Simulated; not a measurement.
# Be5Au, revPBE with spin-orbit coupling: a self-consistent calculation at fixed positions

Program: an electronic-structure code (development build), plane waves with its own PAW datasets. The cell is strained, with displaced atoms. It was generated, and needn't be a real material.

## Input

Lengths are in Å, energies in eV and positions fractional. Keys for the starting density, mixing and convergence are left out.

```yaml
crystal:
  lattice:
    - [-0.001704, 3.073547, 3.072234]
    - [3.067575, 0.004759, 3.065772]
    - [3.064878, 3.064388, 0.007456]
  atoms:
    - { symbol: Be, position: [0.614482, 0.620054, 0.625589] }
    - { symbol: Be, position: [0.133507, 0.628751, 0.61392] }
    - { symbol: Be, position: [0.630081, 0.628473, 0.118015] }
    - { symbol: Be, position: [0.620861, 0.117141, 0.638652] }
    - { symbol: Au, position: [0.00524, 0.999033, 0.999579] }
    - { symbol: Be, position: [0.261534, 0.247434, 0.239604] }
kpoints:
  mp_grid: { grid: [5, 5, 5], shift: [0.5, 0.0, 0.0] }
magnetization:
  noncollinear: true
  spin_orbit: true
scf:
  occupations: { method: fermi_dirac }
hamiltonian:
  pseudopotentials: { kind: paw_fr }
  xc: revpbe
basis:
  ecutwfc: 420
```

## Result

- Free energy: -13664.6083 eV per cell, -2277.4347 eV per atom (its zero depends on the PAW datasets)
- Energy extrapolated to zero smearing: -13664.5928 eV per cell
- Valence electrons: 29
- k-points at the start of the run: 63
- Spin: spinor wavefunctions, with every site's spin moment under 0.01 μB

Electrons near each atom are the smooth valence density's integral over a sphere (radii in Å: Be 1.31, Au 1.40). The spheres may overlap, only waves up to 11 Å⁻¹ are summed, and the values aren't ionic charges.

| Atom | Electrons |
|---|---|
| Be 1 | 2.37 |
| Be 2 | 2.37 |
| Be 3 | 2.38 |
| Be 4 | 2.38 |
| Au 5 | 18.12 |
| Be 6 | 1.83 |

Long-wave Fourier components of the smooth valence density, as its integral over the cell times exp(-iG·r), in electrons:

| h k l | d, Å | Re | Im |
|---|---|---|---|
| 1 0 0 | 3.547 | 11.8 | -0.04 |
| 1 1 1 | 3.545 | 11.9 | -0.71 |
| 0 1 0 | 3.537 | 12.0 | 0.59 |
| 0 0 1 | 3.533 | 12.1 | 0.55 |
| 0 1 1 | 3.067 | 11.4 | 0.05 |
| 1 0 1 | 3.067 | 11.3 | -0.35 |
| 1 1 0 | 3.065 | 11.3 | -0.28 |
| 2 1 1 | 2.173 | 8.15 | -0.49 |
| 1 -1 0 | 2.170 | 8.13 | -0.30 |
| 1 2 1 | 2.168 | 8.12 | -0.19 |
| 1 0 -1 | 2.168 | 8.11 | -0.23 |
| 1 1 2 | 2.167 | 8.10 | -0.20 |
| 0 1 -1 | 2.163 | 8.08 | 0.00 |
| 2 0 1 | 1.852 | 5.98 | -0.47 |

This state isn't known to be the ground state.
